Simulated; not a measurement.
# Bi2O2Pb2, PBE: a self-consistent calculation at fixed positions

Program: an electronic-structure code (development build), plane waves with its own PAW datasets. The cell is a known structure type with other elements put in, at an estimated volume. It was generated, and needn't be a real material.

## Input

Lengths are in Å, energies in eV and positions fractional. Keys for the starting density, mixing and convergence are left out.

```yaml
crystal:
  lattice:
    - [3.979346, 0.0, 0.0]
    - [0.0, 3.979346, 0.0]
    - [0.0, 0.0, 7.536314]
  atoms:
    - { symbol: Bi, position: [0.0, 0.5, 0.17] }
    - { symbol: Bi, position: [0.5, 0.0, 0.83] }
    - { symbol: O, position: [0.0, 0.0, 0.0] }
    - { symbol: O, position: [0.5, 0.5, 0.0] }
    - { symbol: Pb, position: [0.0, 0.5, 0.645] }
    - { symbol: Pb, position: [0.5, 0.0, 0.355] }
kpoints:
  mp_grid: { grid: [5, 5, 3], shift: [0.5, 0.5, 0.5] }
magnetization:
  spin_polarized: false
scf:
  occupations: { method: fermi_dirac }
  lower_state_search: "off"
hamiltonian:
  pseudopotentials: { kind: paw }
  xc: pbe
basis:
  ecutwfc: 420
```

## Result

- Free energy: -49737.2330 eV per cell, -8289.5388 eV per atom (its zero depends on the PAW datasets)
- Energy extrapolated to zero smearing: -49737.2009 eV per cell
- Valence electrons: 70
- k-points at the start of the run: 12
- Spin: not polarised

Electrons near each atom are the smooth valence density's integral over a sphere (radii in Å: Bi 1.40, O 0.95, Pb 1.40). The spheres may overlap, only waves up to 11 Å⁻¹ are summed, and the values aren't ionic charges.

| Atom | Electrons |
|---|---|
| Bi 1 | 12.77 |
| Bi 2 | 12.77 |
| O 3 | 5.61 |
| O 4 | 5.61 |
| Pb 5 | 12.06 |
| Pb 6 | 12.06 |

Long-wave Fourier components of the smooth valence density, as its integral over the cell times exp(-iG·r), in electrons:

| h k l | d, Å | Re | Im |
|---|---|---|---|
| 0 0 1 | 7.536 | 8.97 | 0.00 |
| 0 0 2 | 3.768 | -4.90 | 0.00 |
| 0 1 1 | 3.519 | 0.00 | 2.34 |
| 0 1 -1 | 3.519 | 0.00 | -2.34 |
| 1 0 1 | 3.519 | 0.00 | -2.34 |
| 1 0 -1 | 3.519 | 0.00 | 2.34 |
| 1 1 0 | 2.814 | -19.8 | 0.00 |
| 1 -1 0 | 2.814 | -19.8 | 0.00 |
| 0 1 2 | 2.736 | 0.00 | 25.0 |
| 0 1 -2 | 2.736 | 0.00 | -25.0 |
| 1 0 2 | 2.736 | 0.00 | -25.0 |
| 1 0 -2 | 2.736 | 0.00 | 25.0 |
| 1 1 1 | 2.636 | 9.51 | 0.00 |
| 1 1 -1 | 2.636 | 9.51 | 0.00 |

This state isn't known to be the ground state.
